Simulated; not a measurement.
# F4Cl4Sn4, r2SCAN: a self-consistent calculation at fixed positions

Program: an electronic-structure code (development build), plane waves with its own PAW datasets. The cell matches entry 2107070 of the Crystallography Open Database, at 1.037 times its volume per atom.

## Input

Lengths are in Å, energies in eV and positions fractional. Keys for the starting density, mixing and convergence are left out.

```yaml
crystal:
  lattice:
    - [6.199803, 0.0, 0.0]
    - [0.0, 4.417587, 0.0]
    - [0.0, 0.0, 10.258113]
  atoms:
    - { symbol: F, position: [0.4027, 0.25, 0.5195] }
    - { symbol: F, position: [0.0973, 0.75, 0.0195] }
    - { symbol: F, position: [0.9027, 0.25, 0.9805] }
    - { symbol: F, position: [0.5973, 0.75, 0.4805] }
    - { symbol: Cl, position: [0.3947, 0.25, 0.8638] }
    - { symbol: Cl, position: [0.1053, 0.75, 0.3638] }
    - { symbol: Cl, position: [0.8947, 0.25, 0.6362] }
    - { symbol: Cl, position: [0.6053, 0.75, 0.1362] }
    - { symbol: Sn, position: [0.2122, 0.25, 0.0861] }
    - { symbol: Sn, position: [0.2878, 0.75, 0.5861] }
    - { symbol: Sn, position: [0.7122, 0.25, 0.4139] }
    - { symbol: Sn, position: [0.7878, 0.75, 0.9139] }
kpoints:
  mp_grid: { grid: [3, 4, 2], shift: [0.5, 0.0, 0.5] }
magnetization:
  spin_polarized: false
scf:
  occupations: { method: fermi_dirac }
  lower_state_search: "off"
hamiltonian:
  pseudopotentials: { kind: paw }
  xc: r2scan
basis:
  ecutwfc: 500
```

## Result

- Free energy: -31737.6128 eV per cell, -2644.8011 eV per atom (its zero depends on the PAW datasets)
- Energy extrapolated to zero smearing: -31737.6128 eV per cell
- Valence electrons: 112
- k-points at the start of the run: 6
- Spin: not polarised

Electrons near each atom are the smooth valence density's integral over a sphere (radii in Å: F 0.96, Cl 1.28, Sn 1.40). The spheres may overlap, only waves up to 11 Å⁻¹ are summed, and the values aren't ionic charges.

| Atom | Electrons |
|---|---|
| F 1 | 6.73 |
| F 2 | 6.73 |
| F 3 | 6.73 |
| F 4 | 6.73 |
| Cl 5 | 6.21 |
| Cl 6 | 6.21 |
| Cl 7 | 6.21 |
| Cl 8 | 6.21 |
| Sn 9 | 11.94 |
| Sn 10 | 11.94 |
| Sn 11 | 11.94 |
| Sn 12 | 11.94 |

Long-wave Fourier components of the smooth valence density, as its integral over the cell times exp(-iG·r), in electrons:

| h k l | d, Å | Re | Im |
|---|---|---|---|
| 1 0 1 | 5.306 | 18.4 | 0.00 |
| 1 0 -1 | 5.306 | 18.4 | 0.00 |
| 0 0 2 | 5.129 | 42.5 | 0.00 |
| 0 1 1 | 4.057 | -2.88 | 0.00 |
| 0 1 -1 | 4.057 | 2.88 | 0.00 |
| 1 0 2 | 3.952 | -25.3 | 0.00 |
| 1 0 -2 | 3.952 | 25.3 | 0.00 |
| 1 1 1 | 3.395 | -22.9 | 0.00 |
| 1 1 -1 | 3.395 | -22.9 | 0.00 |
| 1 -1 1 | 3.395 | 22.9 | 0.00 |
| 1 -1 -1 | 3.395 | 22.9 | 0.00 |
| 2 0 0 | 3.100 | -18.6 | 0.00 |
| 1 0 3 | 2.994 | 25.5 | 0.00 |
| 1 0 -3 | 2.994 | 25.5 | 0.00 |

This state isn't known to be the ground state.
